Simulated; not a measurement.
# Mg2Sn2O6, PBE0: a self-consistent calculation at fixed positions

Program: an electronic-structure code (development build), plane waves with its own PAW datasets. The cell is a known structure type with other elements put in, at an estimated volume. It was generated, and needn't be a real material.

## Input

Lengths are in Å, energies in eV and positions fractional. Keys for the starting density, mixing and convergence are left out.

```yaml
crystal:
  lattice:
    - [0.0, -3.121111, 4.553497]
    - [2.576805, -1.761078, -4.553497]
    - [3.336654, 1.761078, 4.553497]
  atoms:
    - { symbol: Mg, position: [0.6383, 0.3617, 0.0851] }
    - { symbol: Mg, position: [0.3617, 0.6383, 0.9149] }
    - { symbol: Sn, position: [0.8488, 0.1512, 0.4536] }
    - { symbol: Sn, position: [0.1512, 0.8488, 0.5464] }
    - { symbol: O, position: [0.04, 0.557, 0.744] }
    - { symbol: O, position: [0.443, 0.227, 0.744] }
    - { symbol: O, position: [0.773, 0.96, 0.744] }
    - { symbol: O, position: [0.96, 0.443, 0.256] }
    - { symbol: O, position: [0.557, 0.773, 0.256] }
    - { symbol: O, position: [0.227, 0.04, 0.256] }
kpoints:
  mp_grid: { grid: [3, 3, 2], shift: [0, 0, 0] }
magnetization:
  spin_polarized: false
scf:
  occupations: { method: fermi_dirac }
hamiltonian:
  pseudopotentials: { kind: paw }
  xc: pbe0
basis:
  ecutwfc: 420
```

## Result

The hybrid ran on the mesh above. Its free energy and density were then corrected to a 4×4×4 mesh, by adding the change that a PBE run showed between the two meshes.

- Free energy: -19312.3115 eV per cell, -1931.2312 eV per atom (its zero depends on the PAW datasets)
- Valence electrons: 84
- k-points at the start of the run: 10
- Spin: not polarised

Electrons near each atom are the smooth valence density's integral over a sphere (radii in Å: Mg 1.40, Sn 1.40, O 0.95). The spheres may overlap, only waves up to 11 Å⁻¹ are summed, and the values aren't ionic charges.

| Atom | Electrons |
|---|---|
| Mg 1 | 8.93 |
| Mg 2 | 8.93 |
| Sn 3 | 12.36 |
| Sn 4 | 12.36 |
| O 5 | 5.69 |
| O 6 | 5.69 |
| O 7 | 5.69 |
| O 8 | 5.69 |
| O 9 | 5.69 |
| O 10 | 5.69 |

Long-wave Fourier components of the smooth valence density, as its integral over the cell times exp(-iG·r), in electrons:

| h k l | d, Å | Re | Im |
|---|---|---|---|
| 0 0 1 | 4.981 | -7.64 | 0.00 |
| 0 1 0 | 4.553 | 3.51 | 0.00 |
| 1 0 0 | 4.553 | 3.51 | 0.00 |
| 1 -1 1 | 4.553 | 3.51 | 0.00 |
| 0 1 -1 | 4.027 | -13.1 | 0.00 |
| 1 0 1 | 4.027 | -13.1 | 0.00 |
| 1 -1 0 | 4.027 | -13.1 | 0.00 |
| 0 1 1 | 2.944 | -22.2 | 0.00 |
| 1 0 -1 | 2.944 | -22.2 | 0.00 |
| 1 -1 2 | 2.944 | -22.2 | 0.00 |
| 1 1 0 | 2.760 | 16.5 | 0.00 |
| 1 -2 1 | 2.760 | 16.5 | 0.00 |
| 2 -1 1 | 2.760 | 16.5 | 0.00 |
| 1 -1 -1 | 2.534 | 4.11 | 0.00 |

This state isn't known to be the ground state.
